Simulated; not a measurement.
# WTe, r2SCAN with spin-orbit coupling: a self-consistent calculation at fixed positions

Program: an electronic-structure code (development build), plane waves with its own PAW datasets. The cell is a known structure type with other elements put in, at an estimated volume. It was generated, and needn't be a real material.

## Input

Lengths are in Å, energies in eV and positions fractional. Keys for the starting density, mixing and convergence are left out.

```yaml
crystal:
  lattice:
    - [0.0, 2.94292, 2.94292]
    - [2.94292, 0.0, 2.94292]
    - [2.94292, 2.94292, 0.0]
  atoms:
    - { symbol: W, position: [0.0, 0.0, 0.0] }
    - { symbol: Te, position: [0.25, 0.25, 0.25] }
kpoints:
  mp_grid: { grid: [5, 5, 5], shift: [0.0, 0.0, 0.0] }
magnetization:
  noncollinear: true
  spin_orbit: true
scf:
  occupations: { method: fermi_dirac }
hamiltonian:
  pseudopotentials: { kind: paw_fr }
  xc: r2scan
basis:
  ecutwfc: 500
```

## Result

- Free energy: -17353.3560 eV per cell, -8676.6780 eV per atom (its zero depends on the PAW datasets)
- Energy extrapolated to zero smearing: -17353.3040 eV per cell
- Valence electrons: 30
- k-points at the start of the run: 10
- Spin: spinor wavefunctions, with every site's spin moment under 0.01 μB

Electrons near each atom are the smooth valence density's integral over a sphere (radii in Å: W 1.40, Te 1.40). The spheres may overlap, only waves up to 11 Å⁻¹ are summed, and the values aren't ionic charges.

| Atom | Electrons |
|---|---|
| W 1 | 12.64 |
| Te 2 | 14.59 |

Long-wave Fourier components of the smooth valence density, as its integral over the cell times exp(-iG·r), in electrons:

| h k l | d, Å | Re | Im |
|---|---|---|---|
| 0 0 1 | 3.398 | 8.37 | -10.4 |
| 0 1 0 | 3.398 | 8.37 | -10.4 |
| 1 0 0 | 3.398 | 8.37 | -10.4 |
| 1 1 1 | 3.398 | 8.37 | 10.4 |
| 0 1 1 | 2.943 | -1.98 | 0.00 |
| 1 0 1 | 2.943 | -1.98 | 0.00 |
| 1 1 0 | 2.943 | -1.98 | 0.00 |
| 0 1 -1 | 2.081 | 10.6 | 0.00 |
| 1 0 -1 | 2.081 | 10.6 | 0.00 |
| 1 1 2 | 2.081 | 10.6 | 0.00 |
| 1 2 1 | 2.081 | 10.6 | 0.00 |
| 1 -1 0 | 2.081 | 10.6 | 0.00 |
| 2 1 1 | 2.081 | 10.6 | 0.00 |
| 0 1 2 | 1.775 | 3.01 | 4.95 |

A later search on this cell and these settings reached a state 71 meV per atom lower, so the state above isn't the ground state.
